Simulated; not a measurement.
# BS2Cl, PBE: a self-consistent calculation at fixed positions

Program: an electronic-structure code (development build), plane waves with its own PAW datasets. The cell is a known structure type with other elements put in, then strained and with its atoms displaced. It was generated, and needn't be a real material.

## Input

Lengths are in Å, energies in eV and positions fractional. Keys for the starting density, mixing and convergence are left out.

```yaml
crystal:
  lattice:
    - [1.699615, 3.160097, 0.023855]
    - [-1.800334, 3.218247, 0.04662]
    - [-1.809303, 1.168169, 6.854542]
  atoms:
    - { symbol: B, position: [0.420827, 0.003307, 0.515413] }
    - { symbol: S, position: [0.280135, 0.492652, 0.697638] }
    - { symbol: S, position: [0.723309, 0.460982, 0.299217] }
    - { symbol: Cl, position: [0.993549, 0.94406, 0.047564] }
kpoints:
  mp_grid: { grid: [6, 6, 3], shift: [0.0, 0.5, 0.0] }
magnetization:
  spin_polarized: false
scf:
  occupations: { method: fermi_dirac }
  lower_state_search: "off"
hamiltonian:
  pseudopotentials: { kind: paw }
  xc: pbe
basis:
  ecutwfc: 420
```

## Result

- Free energy: -3035.8340 eV per cell, -758.9585 eV per atom (its zero depends on the PAW datasets)
- Energy extrapolated to zero smearing: -3035.7710 eV per cell
- Valence electrons: 22
- k-points at the start of the run: 54
- Spin: not polarised

Electrons near each atom are the smooth valence density's integral over a sphere (radii in Å: B 1.15, S 1.32, Cl 1.28). The spheres may overlap, only waves up to 11 Å⁻¹ are summed, and the values aren't ionic charges.

| Atom | Electrons |
|---|---|
| B 1 | 2.11 |
| S 2 | 4.97 |
| S 3 | 4.92 |
| Cl 4 | 6.03 |

Long-wave Fourier components of the smooth valence density, as its integral over the cell times exp(-iG·r), in electrons:

| h k l | d, Å | Re | Im |
|---|---|---|---|
| 0 0 1 | 6.830 | 0.21 | -1.58 |
| 0 0 2 | 3.415 | -0.08 | -2.61 |
| 1 1 0 | 3.139 | 3.71 | 1.08 |
| 0 1 1 | 3.084 | 3.45 | 0.44 |
| 1 1 1 | 3.062 | -0.48 | 0.05 |
| 1 0 0 | 2.994 | 1.53 | -0.42 |
| 0 1 0 | 2.958 | -0.51 | 0.41 |
| 1 0 -1 | 2.902 | -0.12 | 1.79 |
| 0 1 2 | 2.684 | 7.06 | -0.33 |
| 1 1 -1 | 2.680 | 6.28 | 2.74 |
| 1 0 1 | 2.605 | 7.11 | -0.34 |
| 1 1 2 | 2.543 | 3.07 | -0.62 |
| 0 1 -1 | 2.452 | 2.55 | 1.65 |
| 1 0 -2 | 2.434 | 3.72 | 0.86 |

This state isn't known to be the ground state.
